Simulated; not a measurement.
# Rb2Pa2F12, a composed functional: a self-consistent calculation at fixed positions

Program: an electronic-structure code (development build), plane waves with its own PAW datasets. The cell is strained, with displaced atoms. It was generated, and needn't be a real material.

## Input

Lengths are in Å, energies in eV and positions fractional. Keys for the starting density, mixing and convergence are left out.

```yaml
crystal:
  lattice:
    - [3.826612, 5.942706, -0.168039]
    - [4.051625, -6.093307, -0.028664]
    - [0.14324, 0.067929, -5.72544]
  atoms:
    - { symbol: Rb, position: [0.247289, 0.763666, 0.521414] }
    - { symbol: Rb, position: [0.753902, 0.257595, 0.475321] }
    - { symbol: Pa, position: [0.504588, 0.995478, 0.955031] }
    - { symbol: Pa, position: [0.993624, 0.490019, 0.996213] }
    - { symbol: F, position: [0.486422, 0.594167, 0.79879] }
    - { symbol: F, position: [0.053567, 0.911469, 0.816852] }
    - { symbol: F, position: [0.56731, 0.407246, 0.111549] }
    - { symbol: F, position: [0.952451, 0.046624, 0.14968] }
    - { symbol: F, position: [0.689646, 0.933913, 0.727246] }
    - { symbol: F, position: [0.830851, 0.610083, 0.743971] }
    - { symbol: F, position: [0.967341, 0.718858, 0.233856] }
    - { symbol: F, position: [0.565788, 0.847585, 0.266318] }
    - { symbol: F, position: [0.30549, 0.107784, 0.263159] }
    - { symbol: F, position: [0.224556, 0.470056, 0.220979] }
    - { symbol: F, position: [0.080894, 0.300417, 0.777072] }
    - { symbol: F, position: [0.401089, 0.149886, 0.750645] }
kpoints:
  mp_grid: { grid: [3, 3, 3], shift: [0.0, 0.0, 0.5] }
magnetization:
  spin_polarized: false
scf:
  occupations: { method: fermi_dirac }
  lower_state_search: "off"
hamiltonian:
  pseudopotentials: { kind: paw }
  xc: { exchange: { rpbe: 0.86, rpw86: 0.14 }, correlation: pbesol }
basis:
  ecutwfc: 420
```

## Result

- Free energy: -43718.0169 eV per cell, -2732.3761 eV per atom (its zero depends on the PAW datasets)
- Energy extrapolated to zero smearing: -43717.9125 eV per cell
- Valence electrons: 128
- k-points at the start of the run: 14
- Spin: not polarised

Electrons near each atom are the smooth valence density's integral over a sphere (radii in Å: Rb 1.40, Pa 1.40, F 0.96). The spheres may overlap, only waves up to 11 Å⁻¹ are summed, and the values aren't ionic charges.

| Atom | Electrons |
|---|---|
| Rb 1 | 7.57 |
| Rb 2 | 7.52 |
| Pa 3 | 9.92 |
| Pa 4 | 9.68 |
| F 5 | 6.55 |
| F 6 | 6.56 |
| F 7 | 6.55 |
| F 8 | 6.51 |
| F 9 | 6.73 |
| F 10 | 6.62 |
| F 11 | 6.64 |
| F 12 | 6.67 |
| F 13 | 6.58 |
| F 14 | 6.65 |
| F 15 | 6.66 |
| F 16 | 6.73 |

Long-wave Fourier components of the smooth valence density, as the integral over the cell of the density times exp(-iG·r), in electrons:

| h k l | d, Å | Re | Im |
|---|---|---|---|
| 0 1 0 | 6.703 | 5.27 | 3.20 |
| 1 0 0 | 6.470 | 0.61 | -1.42 |
| 1 -1 0 | 6.013 | -10.0 | -2.97 |
| 0 0 1 | 5.719 | 18.5 | 5.24 |
| 0 1 1 | 4.415 | -4.78 | -1.28 |
| 1 0 1 | 4.407 | -3.09 | -1.41 |
| 0 1 -1 | 4.289 | -1.98 | -4.67 |
| 1 -1 1 | 4.197 | 6.48 | 0.44 |
| 1 0 -1 | 4.172 | 7.90 | 2.04 |
| 1 -1 -1 | 4.093 | 5.94 | -2.07 |
| 1 1 0 | 3.933 | -14.1 | 2.67 |
| 1 -2 0 | 3.629 | 1.09 | 0.20 |
| 2 -1 0 | 3.517 | 0.38 | -5.05 |
| 0 2 0 | 3.352 | 11.6 | 0.36 |

This state isn't known to be the ground state.
